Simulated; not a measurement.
# In2F6, PBE with spin-orbit coupling: a self-consistent calculation at fixed positions

Program: an electronic-structure code (development build), plane waves with its own PAW datasets. The cell is strained, with displaced atoms. It was generated, and needn't be a real material.

## Input

Lengths are in Å, energies in eV and positions fractional. Keys for the starting density, mixing and convergence are left out.

```yaml
crystal:
  lattice:
    - [5.724791, 0.110093, 0.118083]
    - [-2.767052, 4.603385, -0.178803]
    - [-2.726015, 1.375267, 4.699447]
  atoms:
    - { symbol: In, position: [0.000346, 0.980602, 0.014378] }
    - { symbol: In, position: [0.513586, 0.496361, 0.517122] }
    - { symbol: F, position: [0.864428, 0.743831, 0.715478] }
    - { symbol: F, position: [0.240766, 0.340497, 0.765139] }
    - { symbol: F, position: [0.678105, 0.177965, 0.749453] }
    - { symbol: F, position: [0.161905, 0.246581, 0.280596] }
    - { symbol: F, position: [0.772881, 0.678717, 0.202937] }
    - { symbol: F, position: [0.351658, 0.816982, 0.285157] }
kpoints:
  mp_grid: { grid: [4, 4, 4], shift: [0.0, 0.0, 0.0] }
magnetization:
  noncollinear: true
  spin_orbit: true
scf:
  occupations: { method: methfessel_paxton, width: 0.2986 }
hamiltonian:
  pseudopotentials: { kind: paw_fr }
  xc: pbe
basis:
  ecutwfc: 420
```

## Result

- Free energy: -16051.5174 eV per cell, -2006.4397 eV per atom (its zero depends on the PAW datasets)
- Energy extrapolated to zero smearing: -16051.5174 eV per cell
- Valence electrons: 68
- k-points at the start of the run: 36
- Spin: spinor wavefunctions, with every site's spin moment under 0.01 μB

Electrons near each atom are the smooth valence density's integral over a sphere (radii in Å: In 1.40, F 0.96). The spheres may overlap, only waves up to 11 Å⁻¹ are summed, and the values aren't ionic charges.

| Atom | Electrons |
|---|---|
| In 1 | 11.95 |
| In 2 | 11.87 |
| F 3 | 6.77 |
| F 4 | 6.70 |
| F 5 | 6.73 |
| F 6 | 6.75 |
| F 7 | 6.82 |
| F 8 | 6.73 |

Long-wave Fourier components of the smooth valence density, as its integral over the cell times exp(-iG·r), in electrons:

| h k l | d, Å | Re | Im |
|---|---|---|---|
| 0 0 1 | 4.790 | -1.56 | 0.56 |
| 1 0 0 | 4.706 | 2.31 | 0.71 |
| 0 1 0 | 4.495 | -0.98 | 1.37 |
| 1 -1 -1 | 4.454 | -0.29 | 0.11 |
| 1 -1 0 | 4.104 | 25.8 | -1.67 |
| 1 0 -1 | 4.064 | 25.8 | 2.09 |
| 0 1 1 | 3.814 | 25.2 | -1.57 |
| 1 0 1 | 2.924 | 6.96 | 0.96 |
| 0 1 -1 | 2.918 | 4.58 | 3.07 |
| 2 -1 -1 | 2.859 | -0.40 | 0.63 |
| 1 -1 -2 | 2.788 | 13.7 | 4.06 |
| 1 1 0 | 2.774 | 1.63 | 1.40 |
| 1 -2 -1 | 2.680 | 0.22 | -0.09 |
| 1 -1 1 | 2.536 | 2.41 | -1.37 |

This state isn't known to be the ground state.
